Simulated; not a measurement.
# Co4C2, r2SCAN: a self-consistent calculation at fixed positions

Program: an electronic-structure code (development build), plane waves with its own PAW datasets. The cell is strained, with displaced atoms. It was generated, and needn't be a real material.

## Input

Lengths are in Å, energies in eV and positions fractional. Keys for the starting density, mixing and convergence are left out.

```yaml
crystal:
  lattice:
    - [2.924265, 0.01114, 0.01722]
    - [0.017098, 4.444665, 0.01362]
    - [0.025981, 0.013388, 4.354493]
  atoms:
    - { symbol: Co, position: [0.0059, 0.348121, 0.259669] }
    - { symbol: Co, position: [0.504691, 0.148303, 0.755394] }
    - { symbol: Co, position: [0.984434, 0.64802, 0.744136] }
    - { symbol: Co, position: [0.498331, 0.850081, 0.240612] }
    - { symbol: C, position: [0.004999, 0.000244, 0.00386] }
    - { symbol: C, position: [0.478807, 0.496807, 0.494712] }
kpoints:
  mp_grid: { grid: [6, 4, 4], shift: [0.5, 0.5, 0.0] }
magnetization:
  spin_polarized: false
scf:
  occupations: { method: fermi_dirac }
  lower_state_search: "off"
hamiltonian:
  pseudopotentials: { kind: paw }
  xc: r2scan
total_charge: -1
basis:
  ecutwfc: 500
```

## Result

- Free energy: -21010.8689 eV per cell, -3501.8115 eV per atom (its zero depends on the PAW datasets)
- Energy extrapolated to zero smearing: -21010.8020 eV per cell
- Valence electrons: 77
- k-points at the start of the run: 48
- Spin: not polarised

Electrons near each atom are the smooth valence density's integral over a sphere (radii in Å: Co 1.39, C 1.06). The spheres may overlap, only waves up to 11 Å⁻¹ are summed, and the values aren't ionic charges.

| Atom | Electrons |
|---|---|
| Co 1 | 17.70 |
| Co 2 | 17.63 |
| Co 3 | 17.56 |
| Co 4 | 17.69 |
| C 5 | 4.24 |
| C 6 | 4.25 |

Long-wave Fourier components of the smooth valence density, as its integral over the cell times exp(-iG·r), in electrons:

| h k l | d, Å | Re | Im |
|---|---|---|---|
| 0 1 0 | 4.444 | 0.13 | -0.19 |
| 0 0 1 | 4.354 | -0.07 | -0.14 |
| 0 1 1 | 3.120 | 6.19 | 0.45 |
| 0 1 -1 | 3.101 | 6.31 | 0.70 |
| 1 0 0 | 2.924 | -0.04 | 0.60 |
| 1 1 0 | 2.451 | -23.7 | -0.33 |
| 1 0 1 | 2.441 | -0.54 | 0.15 |
| 1 -1 0 | 2.434 | -21.9 | 0.14 |
| 1 0 -1 | 2.414 | 3.35 | 0.20 |
| 0 2 0 | 2.222 | -9.58 | -0.16 |
| 0 0 2 | 2.177 | -38.1 | 0.00 |
| 1 1 1 | 2.148 | -32.2 | -0.95 |
| 1 -1 1 | 2.131 | 33.2 | -0.22 |
| 1 1 -1 | 2.124 | 32.1 | 0.41 |

This state isn't known to be the ground state.
